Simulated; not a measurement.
# Ba2ReSbO6, a composed functional: a self-consistent calculation at fixed positions

Program: an electronic-structure code (development build), plane waves with its own PAW datasets. The cell is a known structure type with other elements put in, at an estimated volume. It was generated, and needn't be a real material.

## Input

Lengths are in Å, energies in eV and positions fractional. Keys for the starting density, mixing and convergence are left out.

```yaml
crystal:
  lattice:
    - [0.0, 5.85114051, 0.0]
    - [2.93386298, -2.92556975, 4.13568217]
    - [2.96506012, 2.92556975, -4.13568217]
  atoms:
    - { symbol: Ba, position: [0.2484, 0.7509, 0.2541] }
    - { symbol: Ba, position: [0.7516, 0.2491, 0.7459] }
    - { symbol: Re, position: [0.0, 0.0, 0.0] }
    - { symbol: Sb, position: [0.5, 0.5, 0.5] }
    - { symbol: O, position: [0.2685, 0.3197, 0.7827] }
    - { symbol: O, position: [0.7315, 0.6803, 0.2173] }
    - { symbol: O, position: [0.23882, 0.24252, 0.29688] }
    - { symbol: O, position: [0.29318, 0.75748, 0.70312] }
    - { symbol: O, position: [0.76118, 0.75748, 0.70312] }
    - { symbol: O, position: [0.70682, 0.24252, 0.29688] }
kpoints:
  mp_grid: { grid: [4, 4, 4], shift: [0.0, 0.0, 0.0] }
magnetization:
  spin_polarized: false
scf:
  occupations: { method: fermi_dirac }
  lower_state_search: "off"
hamiltonian:
  pseudopotentials: { kind: paw }
  xc: { exchange: { pbe: 0.36, rpbe: 0.64 }, correlation: lda }
basis:
  ecutwfc: 420
```

## Result

- Free energy: -33011.3747 eV per cell, -3301.1375 eV per atom (its zero depends on the PAW datasets)
- Energy extrapolated to zero smearing: -33011.2254 eV per cell
- Valence electrons: 86
- k-points at the start of the run: 24
- Spin: not polarised

Electrons near each atom are the smooth valence density's integral over a sphere (radii in Å: Ba 1.40, Re 1.40, Sb 1.40, O 0.95). The spheres may overlap, only waves up to 11 Å⁻¹ are summed, and the values aren't ionic charges.

| Atom | Electrons |
|---|---|
| Ba 1 | 7.43 |
| Ba 2 | 7.43 |
| Re 3 | 13.28 |
| Sb 4 | 14.28 |
| O 5 | 5.78 |
| O 6 | 5.78 |
| O 7 | 5.78 |
| O 8 | 5.78 |
| O 9 | 5.78 |
| O 10 | 5.78 |

Long-wave Fourier components of the smooth valence density, as its integral over the cell times exp(-iG·r), in electrons:

| h k l | d, Å | Re | Im |
|---|---|---|---|
| 0 0 1 | 4.811 | -4.52 | 0.00 |
| 0 1 0 | 4.794 | -3.61 | 0.00 |
| 1 0 0 | 4.777 | -3.38 | 0.00 |
| 1 -1 1 | 4.777 | -3.38 | 0.00 |
| 1 -1 0 | 4.154 | 20.7 | 0.00 |
| 1 0 1 | 4.154 | 20.7 | 0.00 |
| 0 1 -1 | 4.136 | 19.9 | 0.00 |
| 0 1 1 | 2.949 | 13.0 | 0.00 |
| 1 0 -1 | 2.935 | 15.0 | 0.00 |
| 1 -1 2 | 2.935 | 15.0 | 0.00 |
| 1 1 0 | 2.927 | 15.1 | 0.00 |
| 1 -2 1 | 2.927 | 15.1 | 0.00 |
| 2 -1 1 | 2.926 | 14.5 | 0.00 |
| 1 -1 -1 | 2.512 | 4.84 | 0.00 |

This state isn't known to be the ground state.
